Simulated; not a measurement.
# Cs2H4Mn, PBE +U with spin-orbit coupling: a self-consistent calculation at fixed positions

Program: an electronic-structure code (development build), plane waves with its own PAW datasets. The cell is a known structure type with other elements put in, at an estimated volume. It was generated, and needn't be a real material.

## Input

Lengths are in Å, energies in eV and positions fractional. Keys for the starting density, mixing and convergence are left out.

```yaml
crystal:
  lattice:
    - [0.0, 4.344234, 0.0]
    - [4.344234, 0.0, 0.0]
    - [2.172117, 2.172117, -7.415462]
  atoms:
    - { symbol: Cs, position: [0.358, 0.358, 0.284] }
    - { symbol: Cs, position: [0.642, 0.642, 0.716] }
    - { symbol: H, position: [0.5, 0.0, 0.0] }
    - { symbol: H, position: [0.0, 0.5, 0.0] }
    - { symbol: Mn, position: [0.0, 0.0, 0.0], spin: 4.5, spin_axis: [0.27062, 0.27062, -0.92387] }
    - { symbol: H, position: [0.137, 0.137, 0.726] }
    - { symbol: H, position: [0.863, 0.863, 0.274] }
kpoints:
  mp_grid: { grid: [4, 4, 3], shift: [0.5, 0.5, 0.5] }
magnetization:
  noncollinear: true
  spin_orbit: true
scf:
  occupations: { method: fermi_dirac }
hamiltonian:
  pseudopotentials: { kind: paw_fr }
  xc: pbe
  hubbard:
    sites: [{ species: Mn, l: d, u_eff: 3.67 }]
    projectors: all-electron-ortho-atomic
basis:
  ecutwfc: 420
```

## Result

- Free energy: -15311.7943 eV per cell, -2187.3992 eV per atom (its zero depends on the PAW datasets)
- Energy extrapolated to zero smearing: -15311.7943 eV per cell
- Valence electrons: 37
- k-points at the start of the run: 16
- Spin: spinor wavefunctions
- Total spin moment of the cell: about (1.4, 1.4, -4.6) μB

Electrons near each atom are the smooth valence density's integral over a sphere (radii in Å: Cs 1.40, H 0.66, Mn 1.40). The spheres may overlap, only waves up to 11 Å⁻¹ are summed, and the values aren't ionic charges. The spin moments are the program's own, under a smooth weight round each atom that overlaps its neighbours', so an atom can show some of a neighbour's spin and they needn't add up to the total.

| Atom | Electrons | Spin moment (x, y, z), μB |
|---|---|---|
| Cs 1 | 6.71 | 0.00, 0.00, -0.01 |
| Cs 2 | 6.71 | 0.00, 0.00, -0.01 |
| H 3 | 0.62 | 0.06, 0.06, -0.20 |
| H 4 | 0.62 | 0.06, 0.06, -0.20 |
| Mn 5 | 13.75 | 1.15, 1.15, -3.94 |
| H 6 | 0.62 | 0.04, 0.04, -0.16 |
| H 7 | 0.62 | 0.04, 0.04, -0.16 |

Eigenvalues of the Hubbard occupation matrices (spin and orbital together):

- Mn 5 3d: 0.00 0.00 0.00 0.09 0.14 0.99 0.99 1.00 1.00 1.00

Long-wave Fourier components of the smooth valence density, as its integral over the cell times exp(-iG·r), in electrons:

| h k l | d, Å | Re | Im |
|---|---|---|---|
| 0 0 1 | 7.415 | 12.6 | 0.00 |
| 0 1 0 | 4.169 | 7.10 | 0.00 |
| 0 1 1 | 4.169 | 7.10 | 0.00 |
| 1 0 0 | 4.169 | 7.10 | 0.00 |
| 1 0 1 | 4.169 | 7.10 | 0.00 |
| 0 0 2 | 3.708 | 3.57 | 0.00 |
| 0 1 2 | 3.263 | 15.5 | 0.00 |
| 0 1 -1 | 3.263 | 15.5 | 0.00 |
| 1 0 2 | 3.263 | 15.5 | 0.00 |
| 1 0 -1 | 3.263 | 15.5 | 0.00 |
| 1 1 1 | 3.072 | 16.8 | 0.00 |
| 1 -1 0 | 3.072 | 16.8 | 0.00 |
| 1 1 0 | 2.838 | 6.99 | 0.00 |
| 1 1 2 | 2.838 | 6.99 | 0.00 |

This state isn't known to be the ground state.
